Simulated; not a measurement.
# Br, a composed functional: a self-consistent calculation at fixed positions

Program: an electronic-structure code (development build), plane waves with its own PAW datasets. The system is an isolated atom, molecule or cluster in a periodic box.

## Input

Lengths are in Å, energies in eV and positions fractional. Keys for the starting density, mixing and convergence are left out.

```yaml
crystal:
  lattice:
    - [9.019044, 0.0, 0.0]
    - [0.0, 9.028481, 0.0]
    - [0.0, 0.0, 8.599365]
  atoms:
    - { symbol: Br, position: [0.5, 0.5, 0.5], spin: 1.0 }
kpoints:
  mp_grid: { grid: [1, 1, 1], shift: [0, 0, 0] }
magnetization:
  spin_polarized: true
scf:
  occupations: { method: gaussian, width: 0.078 }
hamiltonian:
  pseudopotentials: { kind: paw }
  xc:
    exchange: pbe
    correlation: pbe
    exx: { coeff: 0.467, omega: 0.254 }
basis:
  ecutwfc: 420
```

## Result

- Free energy: -2785.4488 eV per cell, -2785.4488 eV per atom (its zero depends on the PAW datasets)
- Energy extrapolated to zero smearing: -2785.4488 eV per cell
- Valence electrons: 7
- k-points at the start of the run: 1
- Spin: collinear
- Total spin moment of the cell: about 1.0 μB

Electrons near each atom are the smooth valence density's integral over a sphere (radii in Å: Br 1.40). The spheres may overlap, only waves up to 11 Å⁻¹ are summed, and the values aren't ionic charges. The spin moments are the program's own, from other spheres that don't overlap.

| Atom | Electrons | Spin moment, μB |
|---|---|---|
| Br 1 | 5.73 | 1.00 |

Long-wave Fourier components of the smooth valence density, as its integral over the cell times exp(-iG·r), in electrons:

| h k l | d, Å | Re | Im |
|---|---|---|---|
| 0 1 0 | 9.028 | -6.30 | 0.00 |
| 1 0 0 | 9.019 | -6.31 | 0.00 |
| 0 0 1 | 8.599 | -6.25 | 0.00 |
| 1 1 0 | 6.381 | 5.75 | 0.00 |
| 1 -1 0 | 6.381 | 5.62 | 0.00 |
| 0 1 1 | 6.227 | 5.71 | 0.00 |
| 0 1 -1 | 6.227 | 5.56 | 0.00 |
| 1 0 1 | 6.224 | 5.72 | 0.00 |
| 1 0 -1 | 6.224 | 5.56 | 0.00 |
| 1 1 1 | 5.124 | -5.29 | 0.00 |
| 1 1 -1 | 5.124 | -5.01 | 0.00 |
| 1 -1 1 | 5.124 | -5.04 | 0.00 |
| 1 -1 -1 | 5.124 | -5.02 | 0.00 |
| 0 2 0 | 4.514 | 4.62 | 0.00 |

This state isn't known to be the ground state.
